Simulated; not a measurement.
# CrLi2O2, PBE with spin-orbit coupling: a self-consistent calculation at fixed positions

Program: an electronic-structure code (development build), plane waves with its own PAW datasets. The cell is a known structure type with other elements put in, at an estimated volume. It was generated, and needn't be a real material.

## Input

Lengths are in Å, energies in eV and positions fractional. Keys for the starting density, mixing and convergence are left out.

```yaml
crystal:
  lattice:
    - [0.0, 2.821599, 0.0]
    - [3.800376, 0.0, 0.0]
    - [1.900188, 1.4108, -4.58218]
  atoms:
    - { symbol: Cr, position: [0.0, 0.5, 0.0], spin: 3, spin_axis: [0.36845, 0.27356, -0.88849] }
    - { symbol: Li, position: [0.293, 0.793, 0.414] }
    - { symbol: Li, position: [0.707, 0.207, 0.586] }
    - { symbol: O, position: [0.356, 0.356, 0.288] }
    - { symbol: O, position: [0.644, 0.644, 0.712] }
kpoints:
  mp_grid: { grid: [7, 5, 4], shift: [0.5, 0.5, 0.5] }
magnetization:
  noncollinear: true
  spin_orbit: true
scf:
  occupations: { method: fermi_dirac, width: 0.0107 }
hamiltonian:
  pseudopotentials: { kind: paw_fr }
  xc: pbe
basis:
  ecutwfc: 420
```

## Result

- Free energy: -4925.6498 eV per cell, -985.1300 eV per atom (its zero depends on the PAW datasets)
- Energy extrapolated to zero smearing: -4925.6492 eV per cell
- Valence electrons: 32
- k-points at the start of the run: 70
- Spin: spinor wavefunctions
- Total spin moment of the cell: about (3.5, 0.1, -0.3) μB

Electrons near each atom are the smooth valence density's integral over a sphere (radii in Å: Cr 1.40, Li 1.40, O 0.95). The spheres may overlap, only waves up to 11 Å⁻¹ are summed, and the values aren't ionic charges. The spin moments are the program's own, under a smooth weight round each atom that overlaps its neighbours', so an atom can show some of a neighbour's spin and they needn't add up to the total.

| Atom | Electrons | Spin moment (x, y, z), μB |
|---|---|---|
| Cr 1 | 14.08 | 2.83, 0.06, -0.22 |
| Li 2 | 3.77 | 0.05, 0.00, 0.00 |
| Li 3 | 3.77 | 0.05, 0.00, 0.00 |
| O 4 | 5.78 | 0.38, 0.01, -0.03 |
| O 5 | 5.78 | 0.38, 0.01, -0.03 |

Long-wave Fourier components of the smooth valence density, as its integral over the cell times exp(-iG·r), in electrons:

| h k l | d, Å | Re | Im |
|---|---|---|---|
| 0 0 1 | 4.582 | 4.94 | 0.00 |
| 0 1 0 | 3.510 | -15.2 | 0.00 |
| 0 1 1 | 3.510 | -15.2 | 0.00 |
| 1 0 1 | 2.697 | 2.58 | 0.00 |
| 1 0 0 | 2.697 | 2.58 | 0.00 |
| 0 1 2 | 2.381 | -3.42 | 0.00 |
| 0 1 -1 | 2.381 | -3.42 | 0.00 |
| 0 0 2 | 2.291 | 2.88 | 0.00 |
| 1 1 1 | 2.265 | -3.70 | 0.00 |
| 1 -1 0 | 2.265 | -3.70 | 0.00 |
| 1 0 2 | 2.073 | 15.1 | 0.00 |
| 1 0 -1 | 2.073 | 15.1 | 0.00 |
| 1 1 2 | 2.031 | -5.67 | 0.00 |
| 1 -1 1 | 2.031 | -5.67 | 0.00 |

This state isn't known to be the ground state.
